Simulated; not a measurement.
# N2Tb4Te3, r2SCAN: a self-consistent calculation at fixed positions

Program: an electronic-structure code (development build), plane waves with its own PAW datasets. The cell is a known structure type with other elements put in, at an estimated volume. It was generated, and needn't be a real material.

## Input

Lengths are in Å, energies in eV and positions fractional. Keys for the starting density, mixing and convergence are left out.

```yaml
crystal:
  lattice:
    - [0.0, 4.06565193, 0.0]
    - [6.84257209, -2.03282646, 0.0]
    - [0.16723773, 2.03282646, -8.10091303]
  atoms:
    - { symbol: "N", position: [0.2874, 0.9347, 0.3599] }
    - { symbol: "N", position: [0.7126, 0.0653, 0.6401] }
    - { symbol: Tb, position: [0.2943, 0.73032, 0.14172] }
    - { symbol: Tb, position: [0.7057, 0.26968, 0.85828] }
    - { symbol: Te, position: [0.389, 0.5587, 0.7807] }
    - { symbol: Te, position: [0.611, 0.4413, 0.2193] }
    - { symbol: Te, position: [0.0, 0.0, 0.0] }
    - { symbol: Tb, position: [0.10692, 0.86064, 0.6468] }
    - { symbol: Tb, position: [0.89308, 0.13936, 0.3532] }
kpoints:
  mp_grid: { grid: [5, 3, 3], shift: [0.0, 0.5, 0.0] }
magnetization:
  spin_polarized: true
scf:
  occupations: { method: methfessel_paxton, width: 0.276 }
hamiltonian:
  pseudopotentials: { kind: paw }
  xc: r2scan
basis:
  ecutwfc: 500
```

## Result

- Free energy: -61596.3820 eV per cell, -6844.0424 eV per atom (its zero depends on the PAW datasets)
- Energy extrapolated to zero smearing: -61596.4036 eV per cell
- Valence electrons: 134
- k-points at the start of the run: 23 (the crystal's symmetry wasn't imposed)
- Spin: collinear
- Total spin moment of the cell: about 0.0 μB

Electrons near each atom are the smooth valence density's integral over a sphere (radii in Å: N 1.02, Tb 1.40, Te 1.40). The spheres may overlap, only waves up to 11 Å⁻¹ are summed, and the values aren't ionic charges. The spin moments are the program's own, from other spheres that don't overlap.

| Atom | Electrons | Spin moment, μB |
|---|---|---|
| N 1 | 4.78 | 0.01 |
| N 2 | 4.78 | -0.01 |
| Tb 3 | 16.83 | -5.89 |
| Tb 4 | 16.83 | 5.89 |
| Te 5 | 14.38 | 0.00 |
| Te 6 | 14.38 | 0.00 |
| Te 7 | 14.45 | 0.00 |
| Tb 8 | 16.72 | -5.88 |
| Tb 9 | 16.72 | 5.88 |

Long-wave Fourier components of the smooth valence density, as its integral over the cell times exp(-iG·r), in electrons:

| h k l | d, Å | Re | Im |
|---|---|---|---|
| 0 0 1 | 8.101 | 15.0 | 0.00 |
| 0 1 0 | 6.841 | 13.9 | 0.00 |
| 0 1 1 | 5.281 | -13.0 | 0.00 |
| 0 1 -1 | 5.174 | -9.88 | 0.00 |
| 0 0 2 | 4.051 | -25.1 | 0.00 |
| 1 -1 0 | 3.794 | -6.83 | 0.00 |
| 1 0 1 | 3.794 | -6.83 | 0.00 |
| 1 -1 1 | 3.784 | 5.58 | 0.00 |
| 1 0 0 | 3.784 | 5.58 | 0.00 |
| 0 1 2 | 3.517 | 61.8 | 0.00 |
| 0 1 -2 | 3.454 | -13.6 | 0.00 |
| 0 2 0 | 3.421 | 2.52 | 0.00 |
| 0 2 1 | 3.175 | -8.66 | 0.00 |
| 1 0 2 | 3.169 | -4.47 | 0.00 |

This state isn't known to be the ground state. An open f shell has many self-consistent states, and a run often ends in a higher one.
